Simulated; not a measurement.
# PbO3Ti, PBE with spin-orbit coupling: a self-consistent calculation at fixed positions

Program: an electronic-structure code (development build), plane waves with its own PAW datasets. The cell is a known structure type with other elements put in, at an estimated volume. It was generated, and needn't be a real material.

## Input

Lengths are in Å, energies in eV and positions fractional. Keys for the starting density, mixing and convergence are left out.

```yaml
crystal:
  lattice:
    - [2.928182, 2.931662, 0.0]
    - [2.928182, -2.931662, 0.0]
    - [0.0, 0.0, -4.110392]
  atoms:
    - { symbol: Pb, position: [0.0, 0.0, 0.0] }
    - { symbol: O, position: [0.482, 0.038, 0.5] }
    - { symbol: O, position: [0.962, 0.518, 0.5] }
    - { symbol: O, position: [0.48, 0.52, 0.0] }
    - { symbol: Ti, position: [0.469, 0.531, 0.5], spin: 1, spin_axis: [0.0, 0.0, -1.0] }
kpoints:
  mp_grid: { grid: [4, 4, 5], shift: [0.0, 0.0, 0.0] }
magnetization:
  noncollinear: true
  spin_orbit: true
scf:
  occupations: { method: fermi_dirac }
hamiltonian:
  pseudopotentials: { kind: paw_fr }
  xc: pbe
basis:
  ecutwfc: 420
```

## Result

- Free energy: -16150.2279 eV per cell, -3230.0456 eV per atom (its zero depends on the PAW datasets)
- Energy extrapolated to zero smearing: -16150.2278 eV per cell
- Valence electrons: 44
- k-points at the start of the run: 30
- Spin: spinor wavefunctions, with every site's spin moment under 0.01 μB

Electrons near each atom are the smooth valence density's integral over a sphere (radii in Å: Pb 1.40, O 0.95, Ti 1.40). The spheres may overlap, only waves up to 11 Å⁻¹ are summed, and the values aren't ionic charges.

| Atom | Electrons |
|---|---|
| Pb 1 | 11.71 |
| O 2 | 5.59 |
| O 3 | 5.59 |
| O 4 | 5.60 |
| Ti 5 | 11.19 |

Long-wave Fourier components of the smooth valence density, as the integral over the cell of the density times exp(-iG·r), in electrons:

| h k l | d, Å | Re | Im |
|---|---|---|---|
| 0 1 0 | 4.144 | -4.25 | 1.69 |
| 1 0 0 | 4.144 | -4.25 | -1.69 |
| 0 0 1 | 4.110 | -4.34 | 0.00 |
| 1 -1 0 | 2.932 | 9.68 | 0.70 |
| 1 1 0 | 2.928 | 9.86 | 0.00 |
| 0 1 1 | 2.918 | 9.75 | -0.25 |
| 0 1 -1 | 2.918 | 9.75 | -0.25 |
| 1 0 1 | 2.918 | 9.75 | 0.25 |
| 1 0 -1 | 2.918 | 9.75 | 0.25 |
| 1 -1 1 | 2.387 | 10.9 | 1.29 |
| 1 -1 -1 | 2.387 | 10.9 | 1.29 |
| 1 1 1 | 2.385 | 10.9 | 0.00 |
| 1 1 -1 | 2.385 | 10.9 | 0.00 |
| 0 2 0 | 2.072 | 18.1 | -4.84 |

This state isn't known to be the ground state.
